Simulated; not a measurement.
# Li2SnCu, a composed functional: a self-consistent calculation at fixed positions

Program: an electronic-structure code (development build), plane waves with its own PAW datasets. The cell is strained, with displaced atoms. It was generated, and needn't be a real material.

## Input

Lengths are in Å, energies in eV and positions fractional. Keys for the starting density, mixing and convergence are left out.

```yaml
crystal:
  lattice:
    - [0.01594, 3.312562, 3.250896]
    - [3.173023, 0.066628, 3.200208]
    - [3.170357, 3.259208, 0.069294]
  atoms:
    - { symbol: Li, position: [0.544494, 0.488336, 0.470511] }
    - { symbol: Sn, position: [0.989661, 0.996402, 0.944707] }
    - { symbol: Cu, position: [0.72909, 0.742479, 0.727626], spin: 1.0 }
    - { symbol: Li, position: [0.242146, 0.201807, 0.300905] }
kpoints:
  mp_grid: { grid: [3, 3, 3], shift: [0, 0, 0] }
magnetization:
  spin_polarized: true
scf:
  occupations: { method: methfessel_paxton, width: 0.0101 }
hamiltonian:
  pseudopotentials: { kind: paw }
  xc: { preset: r2scan0, exx: 0.31 }
basis:
  ecutwfc: 500
```

## Result

The hybrid ran on the mesh above. Its free energy and density were then corrected to a 5×5×5 mesh, by adding the change that an r2SCAN run showed between the two meshes.

- Free energy: -13078.3145 eV per cell, -3269.5786 eV per atom (its zero depends on the PAW datasets)
- Valence electrons: 39
- k-points at the start of the run: 14
- Spin: collinear
- Total spin moment of the cell: about 0.1 μB

Electrons near each atom are the smooth valence density's integral over a sphere (radii in Å: Li 1.40, Sn 1.40, Cu 1.40). The spheres may overlap, only waves up to 11 Å⁻¹ are summed, and the values aren't ionic charges. The spin moments are the program's own, from other spheres that don't overlap.

| Atom | Electrons | Spin moment, μB |
|---|---|---|
| Li 1 | 2.70 | 0.00 |
| Sn 2 | 12.33 | 0.07 |
| Cu 3 | 18.44 | 0.05 |
| Li 4 | 2.91 | 0.02 |

Long-wave Fourier components of the smooth valence density, as the integral over the cell of the density times exp(-iG·r), in electrons:

| h k l | d, Å | Re | Im |
|---|---|---|---|
| 1 1 1 | 3.755 | 11.7 | -8.92 |
| 1 0 0 | 3.729 | 5.64 | 14.9 |
| 0 1 0 | 3.654 | 7.34 | 13.9 |
| 0 0 1 | 3.649 | 4.01 | 16.6 |
| 1 0 1 | 3.251 | -6.55 | -0.24 |
| 1 1 0 | 3.189 | -6.17 | -2.99 |
| 0 1 1 | 3.164 | -6.85 | 0.83 |
| 2 1 1 | 2.320 | 20.0 | 8.19 |
| 1 1 2 | 2.272 | 18.6 | 9.65 |
| 1 -1 0 | 2.263 | 21.5 | 0.36 |
| 1 2 1 | 2.252 | 20.1 | 7.74 |
| 1 0 -1 | 2.240 | 21.0 | -1.93 |
| 0 1 -1 | 2.235 | 20.8 | -2.33 |
| 2 1 2 | 1.976 | -4.77 | 12.0 |

This state isn't known to be the ground state. The atoms' spin moments are those before the correction to the finer mesh.
